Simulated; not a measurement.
# Rb4Li4N4, r2SCAN: a self-consistent calculation at fixed positions

Program: an electronic-structure code (development build), plane waves with its own PAW datasets. The cell is a known structure type with other elements put in, at an estimated volume. It was generated, and needn't be a real material.

## Input

Lengths are in Å, energies in eV and positions fractional. Keys for the starting density, mixing and convergence are left out.

```yaml
crystal:
  lattice:
    - [8.795609, 0.0, 0.0]
    - [0.0, 4.30886, 0.0]
    - [0.0, 0.0, 6.160883]
  atoms:
    - { symbol: Rb, position: [0.1442, 0.25, 0.0203] }
    - { symbol: Rb, position: [0.3558, 0.75, 0.5203] }
    - { symbol: Rb, position: [0.6442, 0.25, 0.4797] }
    - { symbol: Rb, position: [0.8558, 0.75, 0.9797] }
    - { symbol: Li, position: [0.0948, 0.25, 0.5281] }
    - { symbol: Li, position: [0.4052, 0.75, 0.0281] }
    - { symbol: Li, position: [0.5948, 0.25, 0.9719] }
    - { symbol: Li, position: [0.9052, 0.75, 0.4719] }
    - { symbol: "N", position: [0.3792, 0.25, 0.269] }
    - { symbol: "N", position: [0.1208, 0.75, 0.769] }
    - { symbol: "N", position: [0.8792, 0.25, 0.231] }
    - { symbol: "N", position: [0.6208, 0.75, 0.731] }
kpoints:
  mp_grid: { grid: [2, 4, 3], shift: [0.5, 0.0, 0.0] }
magnetization:
  spin_polarized: false
scf:
  occupations: { method: fermi_dirac }
  lower_state_search: "off"
hamiltonian:
  pseudopotentials: { kind: paw }
  xc: r2scan
basis:
  ecutwfc: 500
```

## Result

- Free energy: -15462.2276 eV per cell, -1288.5190 eV per atom (its zero depends on the PAW datasets)
- Energy extrapolated to zero smearing: -15462.0163 eV per cell
- Valence electrons: 68
- k-points at the start of the run: 6
- Spin: not polarised

Electrons near each atom are the smooth valence density's integral over a sphere (radii in Å: Rb 1.40, Li 1.40, N 1.02). The spheres may overlap, only waves up to 11 Å⁻¹ are summed, and the values aren't ionic charges.

| Atom | Electrons |
|---|---|
| Rb 1 | 7.60 |
| Rb 2 | 7.60 |
| Rb 3 | 7.60 |
| Rb 4 | 7.60 |
| Li 5 | 2.42 |
| Li 6 | 2.42 |
| Li 7 | 2.42 |
| Li 8 | 2.42 |
| N 9 | 4.50 |
| N 10 | 4.50 |
| N 11 | 4.50 |
| N 12 | 4.50 |

Long-wave Fourier components of the smooth valence density, as its integral over the cell times exp(-iG·r), in electrons:

| h k l | d, Å | Re | Im |
|---|---|---|---|
| 1 0 1 | 5.046 | 10.1 | 0.00 |
| 1 0 -1 | 5.046 | 10.1 | 0.00 |
| 2 0 0 | 4.398 | -1.47 | 0.00 |
| 2 0 1 | 3.579 | 14.8 | 0.00 |
| 2 0 -1 | 3.579 | -14.8 | 0.00 |
| 0 1 1 | 3.531 | -17.0 | 0.00 |
| 0 1 -1 | 3.531 | 17.0 | 0.00 |
| 1 1 1 | 3.277 | -9.15 | 0.00 |
| 1 1 -1 | 3.277 | -9.15 | 0.00 |
| 1 -1 1 | 3.277 | 9.15 | 0.00 |
| 1 -1 -1 | 3.277 | 9.15 | 0.00 |
| 0 0 2 | 3.080 | 9.90 | 0.00 |
| 2 1 0 | 3.078 | -9.49 | 0.00 |
| 2 -1 0 | 3.078 | 9.49 | 0.00 |

This state isn't known to be the ground state.
